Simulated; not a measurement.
# CuO2Ca2Cl2, r2SCAN +U with spin-orbit coupling: a self-consistent calculation at fixed positions

Program: an electronic-structure code (development build), plane waves with its own PAW datasets. The cell is a known structure type with other elements put in, then strained and with its atoms displaced. It was generated, and needn't be a real material.

## Input

Lengths are in Å, energies in eV and positions fractional. Keys for the starting density, mixing and convergence are left out.

```yaml
crystal:
  lattice:
    - [0.025184, 3.733432, -0.020879]
    - [3.768461, 0.025184, -0.017117]
    - [1.934954, 1.925818, -8.345423]
  atoms:
    - { symbol: Cu, position: [0.998797, 0.988871, 0.992042], spin: 1, spin_axis: [0.65502, -0.50332, 0.56358] }
    - { symbol: O, position: [0.520648, 0.00268, 0.98726] }
    - { symbol: O, position: [0.959277, 0.522766, 0.013561] }
    - { symbol: Ca, position: [0.384309, 0.417013, 0.186731] }
    - { symbol: Ca, position: [0.536333, 0.599236, 0.836456] }
    - { symbol: Cl, position: [0.219421, 0.12627, 0.652926] }
    - { symbol: Cl, position: [0.819882, 0.835634, 0.343948] }
kpoints:
  mp_grid: { grid: [5, 5, 2], shift: [0.0, 0.0, 0.0] }
magnetization:
  noncollinear: true
  spin_orbit: true
scf:
  occupations: { method: fermi_dirac, width: 0.0137 }
hamiltonian:
  pseudopotentials: { kind: paw_fr }
  xc: r2scan
  hubbard:
    projectors: all-electron-ortho-atomic
    sites: [{ species: Cu, l: d, u_eff: 5.84 }]
basis:
  ecutwfc: 500
```

## Result

- Free energy: -13584.0803 eV per cell, -1940.5829 eV per atom (its zero depends on the PAW datasets)
- Energy extrapolated to zero smearing: -13584.0803 eV per cell
- Valence electrons: 65
- k-points at the start of the run: 50
- Spin: spinor wavefunctions
- Total spin moment of the cell: about (0.7, -0.5, 0.6) μB

Electrons near each atom are the smooth valence density's integral over a sphere (radii in Å: Cu 1.40, O 0.95, Ca 1.40, Cl 1.28). The spheres may overlap, only waves up to 11 Å⁻¹ are summed, and the values aren't ionic charges. The spin moments are the program's own, under a smooth weight round each atom that overlaps its neighbours', so an atom can show some of a neighbour's spin and they needn't add up to the total.

| Atom | Electrons | Spin moment (x, y, z), μB |
|---|---|---|
| Cu 1 | 19.85 | 0.50, -0.38, 0.43 |
| O 2 | 5.85 | 0.14, -0.11, 0.12 |
| O 3 | 5.87 | 0.15, -0.12, 0.13 |
| Ca 4 | 8.51 | 0.00, 0.00, 0.00 |
| Ca 5 | 8.65 | 0.00, 0.00, 0.00 |
| Cl 6 | 6.24 | 0.00, 0.00, 0.00 |
| Cl 7 | 6.25 | 0.00, 0.00, 0.00 |

Eigenvalues of the Hubbard occupation matrices (spin and orbital together):

- Cu 1 3d: 0.33 0.98 0.98 0.99 1.00 1.00 1.00 1.00 1.00 1.00

Long-wave Fourier components of the smooth valence density, as the integral over the cell of the density times exp(-iG·r), in electrons:

| h k l | d, Å | Re | Im |
|---|---|---|---|
| 0 0 1 | 8.326 | 30.6 | 0.25 |
| 0 0 2 | 4.163 | 14.9 | 2.66 |
| 0 1 1 | 3.682 | 7.18 | 5.12 |
| 0 1 0 | 3.668 | 10.2 | 2.96 |
| 1 0 1 | 3.651 | 10.5 | -0.53 |
| 1 0 0 | 3.634 | 7.02 | -1.14 |
| 0 1 2 | 3.131 | 8.03 | 3.47 |
| 1 0 2 | 3.114 | 8.82 | 2.76 |
| 0 1 -1 | 3.105 | 8.34 | -0.71 |
| 1 0 -1 | 3.082 | 7.34 | 2.92 |
| 0 0 3 | 2.775 | 18.0 | 4.48 |
| 1 1 1 | 2.670 | 21.0 | 3.21 |
| 1 -1 0 | 2.634 | 20.2 | -0.36 |
| 1 1 2 | 2.553 | 6.03 | 2.72 |

This state isn't known to be the ground state.
